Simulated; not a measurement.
# Nd2Ge6Cr2, PBE: a self-consistent calculation at fixed positions

Program: an electronic-structure code (development build), plane waves with its own PAW datasets. The cell is strained, with displaced atoms. It was generated, and needn't be a real material.

## Input

Lengths are in Å, energies in eV and positions fractional. Keys for the starting density, mixing and convergence are left out.

```yaml
crystal:
  lattice:
    - [6.292276, -0.065861, 0.102835]
    - [-3.203175, 5.437408, -0.259016]
    - [0.095533, -0.222693, 5.661178]
  atoms:
    - { symbol: Nd, position: [0.321855, 0.662524, 0.739607] }
    - { symbol: Nd, position: [0.657135, 0.324934, 0.203306] }
    - { symbol: Ge, position: [0.194573, 0.397623, 0.185787] }
    - { symbol: Ge, position: [0.778647, 0.172584, 0.735942] }
    - { symbol: Ge, position: [0.568935, 0.770575, 0.254866] }
    - { symbol: Ge, position: [0.804976, 0.598192, 0.777637] }
    - { symbol: Ge, position: [0.200098, 0.814327, 0.24026] }
    - { symbol: Ge, position: [0.400742, 0.208361, 0.735779] }
    - { symbol: Cr, position: [0.945064, 0.954093, 0.983635] }
    - { symbol: Cr, position: [0.981029, 0.984791, 0.496352] }
kpoints:
  mp_grid: { grid: [4, 4, 3], shift: [0.5, 0.5, 0.5] }
magnetization:
  spin_polarized: false
scf:
  occupations: { method: fermi_dirac }
  lower_state_search: "off"
hamiltonian:
  pseudopotentials: { kind: paw }
  xc: pbe
basis:
  ecutwfc: 420
```

## Result

- Free energy: -47186.5841 eV per cell, -4718.6584 eV per atom (its zero depends on the PAW datasets)
- Energy extrapolated to zero smearing: -47185.9557 eV per cell
- Valence electrons: 140
- k-points at the start of the run: 24
- Spin: not polarised

Electrons near each atom are the smooth valence density's integral over a sphere (radii in Å: Nd 1.40, Ge 1.40, Cr 1.40). The spheres may overlap, only waves up to 11 Å⁻¹ are summed, and the values aren't ionic charges.

| Atom | Electrons |
|---|---|
| Nd 1 | 11.59 |
| Nd 2 | 11.60 |
| Ge 3 | 13.08 |
| Ge 4 | 13.13 |
| Ge 5 | 13.19 |
| Ge 6 | 13.29 |
| Ge 7 | 13.09 |
| Ge 8 | 13.09 |
| Cr 9 | 13.54 |
| Cr 10 | 13.34 |

Long-wave Fourier components of the smooth valence density, as its integral over the cell times exp(-iG·r), in electrons:

| h k l | d, Å | Re | Im |
|---|---|---|---|
| 0 0 1 | 5.646 | 7.61 | 2.18 |
| 1 -1 0 | 5.478 | 9.33 | 0.37 |
| 0 1 0 | 5.391 | 8.92 | 4.74 |
| 1 0 0 | 5.388 | 6.30 | 3.32 |
| 1 -1 1 | 4.071 | 12.9 | 0.02 |
| 0 1 -1 | 4.059 | -20.9 | -1.69 |
| 1 0 -1 | 3.920 | 17.2 | 0.11 |
| 1 0 1 | 3.877 | -14.2 | 3.04 |
| 1 -1 -1 | 3.806 | -11.9 | -0.95 |
| 0 1 1 | 3.757 | 7.36 | 1.58 |
| 1 -2 0 | 3.147 | 18.8 | -3.19 |
| 2 -1 0 | 3.144 | 21.1 | 2.92 |
| 1 1 0 | 3.095 | 20.4 | 8.92 |
| 1 -2 1 | 2.852 | -9.80 | -1.46 |

This state isn't known to be the ground state.
